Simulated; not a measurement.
# SnMnCo2, PBE with spin-orbit coupling: a self-consistent calculation at fixed positions

Program: an electronic-structure code (development build), plane waves with its own PAW datasets. The cell is a known structure type with other elements put in, at an estimated volume, with no exact symmetry. It was generated, and needn't be a real material.

## Input

Lengths are in Å, energies in eV and positions fractional. Keys for the starting density, mixing and convergence are left out.

```yaml
crystal:
  lattice:
    - [-0.013252, 2.992865, 2.955075]
    - [2.972706, -0.028306, 2.970128]
    - [2.966376, 3.001589, -0.021975]
  atoms:
    - { symbol: Sn, position: [0.496928, 0.496755, 0.528495] }
    - { symbol: Mn, position: [0.005405, 0.980197, 0.982084], spin: 3.72, spin_axis: [-0.55889, -0.36898, 0.74263] }
    - { symbol: Co, position: [0.244338, 0.271625, 0.248899], spin: 2.48, spin_axis: [0.1656, -0.94665, -0.27648] }
    - { symbol: Co, position: [0.747476, 0.734197, 0.749008], spin: 2.48, spin_axis: [0.40672, -0.52121, 0.75028] }
kpoints:
  mp_grid: { grid: [5, 5, 5], shift: [0.0, 0.5, 0.0] }
magnetization:
  noncollinear: true
  spin_orbit: true
scf:
  occupations: { method: methfessel_paxton, width: 0.0409 }
hamiltonian:
  pseudopotentials: { kind: paw_fr }
  xc: pbe
basis:
  ecutwfc: 420
```

## Result

The moments were held by a constraint that the input above leaves out: spin_locking {"lock_directions": true}.

- Free energy: -20177.9743 eV per cell, -5044.4936 eV per atom (its zero depends on the PAW datasets)
- Energy extrapolated to zero smearing: -20177.9742 eV per cell
- Valence electrons: 63
- k-points at the start of the run: 125
- Spin: spinor wavefunctions
- Total spin moment of the cell: about (-1.4, -2.5, 3.0) μB

Electrons near each atom are the smooth valence density's integral over a sphere (radii in Å: Sn 1.40, Mn 1.40, Co 1.39). The spheres may overlap, only waves up to 11 Å⁻¹ are summed, and the values aren't ionic charges. The spin moments are the program's own, under a smooth weight round each atom that overlaps its neighbours', so an atom can show some of a neighbour's spin and they needn't add up to the total.

| Atom | Electrons | Spin moment (x, y, z), μB |
|---|---|---|
| Sn 1 | 12.74 | -0.01, 0.01, 0.00 |
| Mn 2 | 14.61 | -1.73, -1.14, 2.29 |
| Co 3 | 16.94 | 0.11, -0.77, -0.19 |
| Co 4 | 16.94 | 0.39, -0.54, 0.78 |

Long-wave Fourier components of the smooth valence density, as the integral over the cell of the density times exp(-iG·r), in electrons:

| h k l | d, Å | Re | Im |
|---|---|---|---|
| 0 1 0 | 3.468 | -1.16 | 1.27 |
| 0 0 1 | 3.458 | 2.20 | 2.90 |
| 1 0 0 | 3.445 | 2.38 | -0.56 |
| 1 1 1 | 3.425 | 4.89 | 3.57 |
| 1 0 1 | 3.011 | -6.84 | -1.32 |
| 0 1 1 | 2.976 | -6.93 | 1.46 |
| 1 1 0 | 2.973 | -6.61 | 1.08 |
| 0 1 -1 | 2.129 | 33.5 | 0.71 |
| 1 -1 0 | 2.124 | 33.4 | -0.38 |
| 1 1 2 | 2.110 | 32.6 | 1.13 |
| 1 0 -1 | 2.106 | 33.2 | 0.32 |
| 2 1 1 | 2.103 | 33.1 | 1.45 |
| 1 2 1 | 2.101 | 32.3 | 1.79 |
| 1 -1 1 | 1.821 | 4.50 | 0.64 |
